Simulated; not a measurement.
# Si2OK2Br2, r2SCAN: a self-consistent calculation at fixed positions

Program: an electronic-structure code (development build), plane waves with its own PAW datasets. The cell is a known structure type with other elements put in, then strained and with its atoms displaced. It was generated, and needn't be a real material.

## Input

Lengths are in Å, energies in eV and positions fractional. Keys for the starting density, mixing and convergence are left out.

```yaml
crystal:
  lattice:
    - [2.840759, 4.861954, -0.100122]
    - [-2.797443, 4.836945, 0.000312]
    - [-0.135398, -0.077687, 7.665212]
  atoms:
    - { symbol: Si, position: [0.000224, 0.003051, 0.280776] }
    - { symbol: Si, position: [0.00237, 0.994942, 0.727516] }
    - { symbol: O, position: [0.993917, 0.999814, 0.507785] }
    - { symbol: K, position: [0.33062, 0.339128, 0.494768] }
    - { symbol: K, position: [0.674092, 0.663543, 0.501327] }
    - { symbol: Br, position: [0.337321, 0.32684, 0.994113] }
    - { symbol: Br, position: [0.674412, 0.656572, 0.99806] }
kpoints:
  mp_grid: { grid: [4, 4, 3], shift: [0.5, 0.5, 0.5] }
magnetization:
  spin_polarized: false
scf:
  occupations: { method: fermi_dirac }
  lower_state_search: "off"
hamiltonian:
  pseudopotentials: { kind: paw }
  xc: r2scan
basis:
  ecutwfc: 500
```

## Result

- Free energy: -10515.7120 eV per cell, -1502.2446 eV per atom (its zero depends on the PAW datasets)
- Energy extrapolated to zero smearing: -10515.5852 eV per cell
- Valence electrons: 46
- k-points at the start of the run: 24
- Spin: not polarised

Electrons near each atom are the smooth valence density's integral over a sphere (radii in Å: Si 1.40, O 0.95, K 1.40, Br 1.40). The spheres may overlap, only waves up to 11 Å⁻¹ are summed, and the values aren't ionic charges.

| Atom | Electrons |
|---|---|
| Si 1 | 3.40 |
| Si 2 | 3.57 |
| O 3 | 5.82 |
| K 4 | 7.81 |
| K 5 | 7.81 |
| Br 6 | 5.94 |
| Br 7 | 5.94 |

Long-wave Fourier components of the smooth valence density, as its integral over the cell times exp(-iG·r), in electrons:

| h k l | d, Å | Re | Im |
|---|---|---|---|
| 0 0 1 | 7.660 | -9.80 | 0.38 |
| 1 0 0 | 4.890 | -1.32 | 0.45 |
| 0 1 0 | 4.855 | -2.24 | -0.17 |
| 1 1 0 | 4.849 | -1.87 | 0.29 |
| 1 0 -1 | 4.200 | -4.23 | -0.33 |
| 0 1 1 | 4.139 | -4.04 | -0.08 |
| 1 1 -1 | 4.135 | -4.05 | -0.62 |
| 0 1 -1 | 4.064 | -3.58 | -0.52 |
| 1 1 1 | 4.060 | -3.93 | -0.20 |
| 1 0 1 | 4.048 | -4.39 | 0.09 |
| 0 0 2 | 3.830 | 21.6 | 0.45 |
| 1 0 -2 | 3.077 | -5.77 | 0.99 |
| 0 1 2 | 3.037 | -5.21 | -0.70 |
| 1 1 -2 | 3.035 | -5.02 | 0.84 |

This state isn't known to be the ground state.
